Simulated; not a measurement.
# Lu2Cu2S8Ho4, r2SCAN: a self-consistent calculation at fixed positions

Program: an electronic-structure code (development build), plane waves with its own PAW datasets. The cell is a known structure type with other elements put in, at an estimated volume. It was generated, and needn't be a real material.

## Input

Lengths are in Å, energies in eV and positions fractional. Keys for the starting density, mixing and convergence are left out.

```yaml
crystal:
  lattice:
    - [3.80151957, 0.0, 0.0]
    - [1.90075929, -6.43578393, 0.0]
    - [0.0, 0.0, -13.17634175]
  atoms:
    - { symbol: Lu, position: [0.10995, 0.7801, 0.75] }
    - { symbol: Lu, position: [0.89005, 0.2199, 0.25] }
    - { symbol: Cu, position: [0.8373, 0.3254, 0.75] }
    - { symbol: Cu, position: [0.1627, 0.6746, 0.25] }
    - { symbol: S, position: [0.26409, 0.47182, 0.38983] }
    - { symbol: S, position: [0.73591, 0.52818, 0.88983] }
    - { symbol: S, position: [0.73591, 0.52818, 0.61017] }
    - { symbol: S, position: [0.26409, 0.47182, 0.11017] }
    - { symbol: Ho, position: [0.3659, 0.2682, 0.93681] }
    - { symbol: Ho, position: [0.6341, 0.7318, 0.43681] }
    - { symbol: Ho, position: [0.6341, 0.7318, 0.06319] }
    - { symbol: Ho, position: [0.3659, 0.2682, 0.56319] }
    - { symbol: S, position: [0.43255, 0.1349, 0.75] }
    - { symbol: S, position: [0.56745, 0.8651, 0.25] }
    - { symbol: S, position: [0.0, 0.0, 0.0] }
    - { symbol: S, position: [0.0, 0.0, 0.5] }
kpoints:
  mp_grid: { grid: [5, 3, 2], shift: [0.0, 0.5, 0.0] }
magnetization:
  spin_polarized: false
scf:
  occupations: { method: fermi_dirac, width: 0.0207 }
  lower_state_search: standard
hamiltonian:
  pseudopotentials: { kind: paw }
  xc: r2scan
basis:
  ecutwfc: 500
```

## Result

- Free energy: -95334.7232 eV per cell, -5958.4202 eV per atom (its zero depends on the PAW datasets)
- Energy extrapolated to zero smearing: -95334.6485 eV per cell
- Valence electrons: 220
- k-points at the start of the run: 16
- Spin: not polarised

Electrons near each atom are the smooth valence density's integral over a sphere (radii in Å: Lu 1.40, Cu 1.40, S 1.32, Ho 1.40). The spheres may overlap, only waves up to 11 Å⁻¹ are summed, and the values aren't ionic charges.

| Atom | Electrons |
|---|---|
| Lu 1 | 22.56 |
| Lu 2 | 22.56 |
| Cu 3 | 19.04 |
| Cu 4 | 19.04 |
| S 5 | 5.58 |
| S 6 | 5.58 |
| S 7 | 5.58 |
| S 8 | 5.58 |
| Ho 9 | 19.16 |
| Ho 10 | 19.16 |
| Ho 11 | 19.16 |
| Ho 12 | 19.16 |
| S 13 | 5.61 |
| S 14 | 5.61 |
| S 15 | 5.47 |
| S 16 | 5.47 |

Long-wave Fourier components of the smooth valence density, as its integral over the cell times exp(-iG·r), in electrons:

| h k l | d, Å | Re | Im |
|---|---|---|---|
| 0 0 2 | 6.588 | -24.2 | 0.00 |
| 0 1 0 | 6.436 | -19.4 | 0.00 |
| 0 1 1 | 5.783 | 21.2 | 0.00 |
| 0 1 -1 | 5.783 | -21.2 | 0.00 |
| 0 1 2 | 4.604 | 1.99 | 0.00 |
| 0 1 -2 | 4.604 | 1.99 | 0.00 |
| 1 1 0 | 3.646 | 4.08 | 0.00 |
| 1 0 0 | 3.646 | 4.09 | 0.00 |
| 0 1 3 | 3.628 | 58.0 | 0.00 |
| 0 1 -3 | 3.628 | -58.0 | 0.00 |
| 1 1 1 | 3.514 | -8.56 | 0.00 |
| 1 1 -1 | 3.514 | 8.56 | 0.00 |
| 1 0 1 | 3.514 | 8.56 | 0.00 |
| 1 0 -1 | 3.514 | -8.56 | 0.00 |

This state isn't known to be the ground state.
